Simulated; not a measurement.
# Ir2BaIn9, r2SCAN with spin-orbit coupling: a self-consistent calculation at fixed positions

Program: an electronic-structure code (development build), plane waves with its own PAW datasets. The cell matches entry 4344068 of the Crystallography Open Database, at 1.014 times its volume per atom.

## Input

Lengths are in Å, energies in eV and positions fractional. Keys for the starting density, mixing and convergence are left out.

```yaml
crystal:
  lattice:
    - [4.447773, 7.703766, 0.0]
    - [-4.447773, 7.703766, 0.0]
    - [0.0, 0.0, 4.289247]
  atoms:
    - { symbol: Ir, position: [0.6667, 0.6666, 0.0] }
    - { symbol: Ir, position: [0.3334, 0.3333, 0.0] }
    - { symbol: Ba, position: [0.0, 0.0, 0.0] }
    - { symbol: In, position: [0.41409, 0.79296, 0.5] }
    - { symbol: In, position: [0.20704, 0.20705, 0.5] }
    - { symbol: In, position: [0.79295, 0.41409, 0.5] }
    - { symbol: In, position: [0.58591, 0.20704, 0.5] }
    - { symbol: In, position: [0.79296, 0.79295, 0.5] }
    - { symbol: In, position: [0.20705, 0.58591, 0.5] }
    - { symbol: In, position: [0.0, 0.5, 0.0] }
    - { symbol: In, position: [0.5, 0.5, 0.0] }
    - { symbol: In, position: [0.5, 0.0, 0.0] }
kpoints:
  mp_grid: { grid: [3, 3, 4], shift: [0.0, 0.0, 0.5] }
magnetization:
  noncollinear: true
  spin_orbit: true
scf:
  occupations: { method: fermi_dirac, width: 0.0287 }
hamiltonian:
  pseudopotentials: { kind: paw_fr }
  xc: r2scan
basis:
  ecutwfc: 500
```

## Result

- Free energy: -80223.2204 eV per cell, -6685.2684 eV per atom (its zero depends on the PAW datasets)
- Energy extrapolated to zero smearing: -80223.2134 eV per cell
- Valence electrons: 161
- k-points at the start of the run: 8
- Spin: spinor wavefunctions, with every site's spin moment under 0.01 μB

Electrons near each atom are the smooth valence density's integral over a sphere (radii in Å: Ir 1.40, Ba 1.40, In 1.40). The spheres may overlap, only waves up to 11 Å⁻¹ are summed, and the values aren't ionic charges.

| Atom | Electrons |
|---|---|
| Ir 1 | 16.12 |
| Ir 2 | 16.12 |
| Ba 3 | 7.32 |
| In 4 | 11.47 |
| In 5 | 11.47 |
| In 6 | 11.47 |
| In 7 | 11.47 |
| In 8 | 11.47 |
| In 9 | 11.47 |
| In 10 | 11.65 |
| In 11 | 11.65 |
| In 12 | 11.65 |

Long-wave Fourier components of the smooth valence density, as its integral over the cell times exp(-iG·r), in electrons:

| h k l | d, Å | Re | Im |
|---|---|---|---|
| 0 1 0 | 7.704 | -26.9 | 0.00 |
| 1 0 0 | 7.704 | -26.9 | 0.00 |
| 1 1 0 | 7.704 | -26.9 | 0.00 |
| 1 -1 0 | 4.448 | 13.5 | -0.02 |
| 1 2 0 | 4.448 | 13.5 | 0.01 |
| 2 1 0 | 4.448 | 13.5 | -0.01 |
| 0 0 1 | 4.289 | 2.26 | 0.00 |
| 0 2 0 | 3.852 | -2.89 | -0.01 |
| 2 0 0 | 3.852 | -2.89 | 0.01 |
| 2 2 0 | 3.852 | -2.90 | 0.00 |
| 0 1 1 | 3.748 | -10.6 | 0.00 |
| 0 1 -1 | 3.748 | -10.6 | 0.00 |
| 1 0 1 | 3.748 | -10.6 | 0.00 |
| 1 0 -1 | 3.748 | -10.6 | 0.00 |

This state isn't known to be the ground state.
